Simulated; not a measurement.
# Co2Sb2, PBE: a self-consistent calculation at fixed positions

Program: an electronic-structure code (development build), plane waves with its own PAW datasets. The cell is a known structure type with other elements put in, then strained and with its atoms displaced. It was generated, and needn't be a real material.

## Input

Lengths are in Å, energies in eV and positions fractional. Keys for the starting density, mixing and convergence are left out.

```yaml
crystal:
  lattice:
    - [1.85389, 3.264789, -0.012565]
    - [-1.884474, 3.282446, -0.033735]
    - [0.030918, -0.03904, 5.456488]
  atoms:
    - { symbol: Co, position: [0.966426, 0.001884, 0.019285] }
    - { symbol: Co, position: [0.053697, 0.009836, 0.486369] }
    - { symbol: Sb, position: [0.337008, 0.371539, 0.25801] }
    - { symbol: Sb, position: [0.728443, 0.667059, 0.741875] }
kpoints:
  mp_grid: { grid: [6, 6, 4], shift: [0.5, 0.0, 0.5] }
magnetization:
  spin_polarized: false
scf:
  occupations: { method: fermi_dirac }
  lower_state_search: "off"
hamiltonian:
  pseudopotentials: { kind: paw }
  xc: pbe
basis:
  ecutwfc: 420
```

## Result

- Free energy: -23221.2826 eV per cell, -5805.3207 eV per atom (its zero depends on the PAW datasets)
- Energy extrapolated to zero smearing: -23221.2318 eV per cell
- Valence electrons: 64
- k-points at the start of the run: 72
- Spin: not polarised

Electrons near each atom are the smooth valence density's integral over a sphere (radii in Å: Co 1.39, Sb 1.40). The spheres may overlap, only waves up to 11 Å⁻¹ are summed, and the values aren't ionic charges.

| Atom | Electrons |
|---|---|
| Co 1 | 17.06 |
| Co 2 | 17.15 |
| Sb 3 | 13.43 |
| Sb 4 | 13.29 |

Long-wave Fourier components of the smooth valence density, as the integral over the cell of the density times exp(-iG·r), in electrons:

| h k l | d, Å | Re | Im |
|---|---|---|---|
| 0 0 1 | 5.456 | -1.32 | -3.20 |
| 1 1 0 | 3.273 | 15.1 | 0.90 |
| 0 1 0 | 3.259 | 15.1 | 0.42 |
| 1 0 0 | 3.233 | 19.0 | -0.30 |
| 1 1 -1 | 2.825 | -12.0 | 14.0 |
| 0 1 -1 | 2.819 | 13.9 | 1.47 |
| 1 1 1 | 2.789 | 14.1 | 0.18 |
| 1 0 1 | 2.785 | -14.7 | 7.30 |
| 1 0 -1 | 2.778 | 15.9 | 5.77 |
| 0 1 1 | 2.777 | -12.7 | -0.37 |
| 0 0 2 | 2.728 | 7.29 | -0.85 |
| 1 1 -2 | 2.110 | 25.0 | -3.61 |
| 0 1 -2 | 2.109 | 25.8 | -0.79 |
| 1 0 2 | 2.088 | 24.9 | -2.97 |

This state isn't known to be the ground state. Spin polarisation was switched off, and a magnetic state may lie much lower.
